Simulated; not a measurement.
# SrRh2As2, r2SCAN0: a self-consistent calculation at fixed positions

Program: an electronic-structure code (development build), plane waves with its own PAW datasets. The cell is a known structure type with other elements put in, at an estimated volume. It was generated, and needn't be a real material.

## Input

Lengths are in Å, energies in eV and positions fractional. Keys for the starting density, mixing and convergence are left out.

```yaml
crystal:
  lattice:
    - [0.0, 3.92488154, 0.0]
    - [3.92488154, 0.0, 0.0]
    - [1.96244127, 1.96244127, -6.56134306]
  atoms:
    - { symbol: Sr, position: [0.0, 0.0, 0.0] }
    - { symbol: Rh, position: [0.75, 0.25, 0.5], spin: 1.0 }
    - { symbol: Rh, position: [0.25, 0.75, 0.5], spin: 1.0 }
    - { symbol: As, position: [0.36, 0.36, 0.28] }
    - { symbol: As, position: [0.64, 0.64, 0.72] }
kpoints:
  mp_grid: { grid: [3, 3, 2], shift: [0, 0, 0] }
magnetization:
  spin_polarized: true
scf:
  occupations: { method: fermi_dirac }
hamiltonian:
  pseudopotentials: { kind: paw }
  xc: r2scan0
basis:
  ecutwfc: 500
```

## Result

The hybrid ran on the mesh above. Its free energy and density were then corrected to a 5×5×3 mesh, by adding the change that an r2SCAN run showed between the two meshes.

- Free energy: -26114.4306 eV per cell, -5222.8861 eV per atom (its zero depends on the PAW datasets)
- Valence electrons: 74
- k-points at the start of the run: 8
- Spin: collinear
- Total spin moment of the cell: about 0.1 μB

Electrons near each atom are the smooth valence density's integral over a sphere (radii in Å: Sr 1.40, Rh 1.40, As 1.40). The spheres may overlap, only waves up to 11 Å⁻¹ are summed, and the values aren't ionic charges. The spin moments are the program's own, from other spheres that don't overlap.

| Atom | Electrons | Spin moment, μB |
|---|---|---|
| Sr 1 | 7.99 | 0.00 |
| Rh 2 | 16.56 | 0.01 |
| Rh 3 | 16.56 | 0.01 |
| As 4 | 14.41 | 0.01 |
| As 5 | 14.41 | 0.01 |

Long-wave Fourier components of the smooth valence density, as its integral over the cell times exp(-iG·r), in electrons:

| h k l | d, Å | Re | Im |
|---|---|---|---|
| 0 0 1 | 6.561 | -27.7 | 0.00 |
| 0 1 0 | 3.760 | -8.83 | 0.00 |
| 1 0 0 | 3.760 | -8.83 | 0.00 |
| 0 1 1 | 3.760 | -8.83 | 0.00 |
| 1 0 1 | 3.760 | -8.83 | 0.00 |
| 0 0 2 | 3.281 | 8.15 | 0.00 |
| 0 1 -1 | 2.921 | 21.6 | 0.00 |
| 1 0 -1 | 2.921 | 21.6 | 0.00 |
| 0 1 2 | 2.921 | 21.6 | 0.00 |
| 1 0 2 | 2.921 | 21.6 | 0.00 |
| 1 1 1 | 2.775 | 3.21 | 0.00 |
| 1 -1 0 | 2.775 | 3.22 | 0.00 |
| 1 1 0 | 2.556 | 18.8 | 0.00 |
| 1 1 2 | 2.556 | 18.8 | 0.00 |

This state isn't known to be the ground state.
